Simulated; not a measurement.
# La2Au2Ge2, r2SCAN: a self-consistent calculation at fixed positions

Program: an electronic-structure code (development build), plane waves with its own PAW datasets. The cell matches entry 1510164 of the Crystallography Open Database, at 1.000 times its volume per atom.

## Input

Lengths are in Å, energies in eV and positions fractional. Keys for the starting density, mixing and convergence are left out.

```yaml
crystal:
  lattice:
    - [4.46219, 0.0, 0.0]
    - [-2.231095, 3.864374, 0.0]
    - [0.0, 0.0, 8.160847]
  atoms:
    - { symbol: La, position: [0.0, 0.0, 0.0096] }
    - { symbol: La, position: [0.0, 0.0, 0.5096] }
    - { symbol: Au, position: [0.3333, 0.6667, 0.25] }
    - { symbol: Au, position: [0.6666, 0.3333, 0.75] }
    - { symbol: Ge, position: [0.3333, 0.6667, 0.7773] }
    - { symbol: Ge, position: [0.6666, 0.3333, 0.2773] }
kpoints:
  mp_grid: { grid: [5, 5, 3], shift: [0.0, 0.0, 0.5] }
magnetization:
  spin_polarized: false
scf:
  occupations: { method: cold, width: 0.0343 }
  lower_state_search: "off"
hamiltonian:
  pseudopotentials: { kind: paw }
  xc: r2scan
basis:
  ecutwfc: 500
```

## Result

- Free energy: -47468.0032 eV per cell, -7911.3339 eV per atom (its zero depends on the PAW datasets)
- Energy extrapolated to zero smearing: -47468.0026 eV per cell
- Valence electrons: 88
- k-points at the start of the run: 24
- Spin: not polarised

Electrons near each atom are the smooth valence density's integral over a sphere (radii in Å: La 1.40, Au 1.40, Ge 1.40). The spheres may overlap, only waves up to 11 Å⁻¹ are summed, and the values aren't ionic charges.

| Atom | Electrons |
|---|---|
| La 1 | 8.17 |
| La 2 | 8.17 |
| Au 3 | 18.04 |
| Au 4 | 18.04 |
| Ge 5 | 13.15 |
| Ge 6 | 13.15 |

Long-wave Fourier components of the smooth valence density, as its integral over the cell times exp(-iG·r), in electrons:

| h k l | d, Å | Re | Im |
|---|---|---|---|
| 0 0 2 | 4.080 | -38.2 | 6.15 |
| 0 1 0 | 3.864 | -13.8 | 0.00 |
| 1 0 0 | 3.864 | -13.8 | -0.01 |
| 1 -1 0 | 3.864 | -13.8 | -0.01 |
| 0 1 1 | 3.493 | 4.87 | 3.19 |
| 0 1 -1 | 3.493 | -4.87 | 3.19 |
| 1 0 1 | 3.493 | -4.87 | -3.19 |
| 1 0 -1 | 3.493 | 4.87 | -3.19 |
| 1 -1 1 | 3.493 | 4.87 | 3.19 |
| 1 -1 -1 | 3.493 | -4.87 | 3.19 |
| 0 1 2 | 2.806 | 26.7 | -4.00 |
| 0 1 -2 | 2.806 | 26.7 | 4.00 |
| 1 0 2 | 2.806 | 26.7 | -3.99 |
| 1 0 -2 | 2.806 | 26.7 | 4.01 |

This state isn't known to be the ground state.
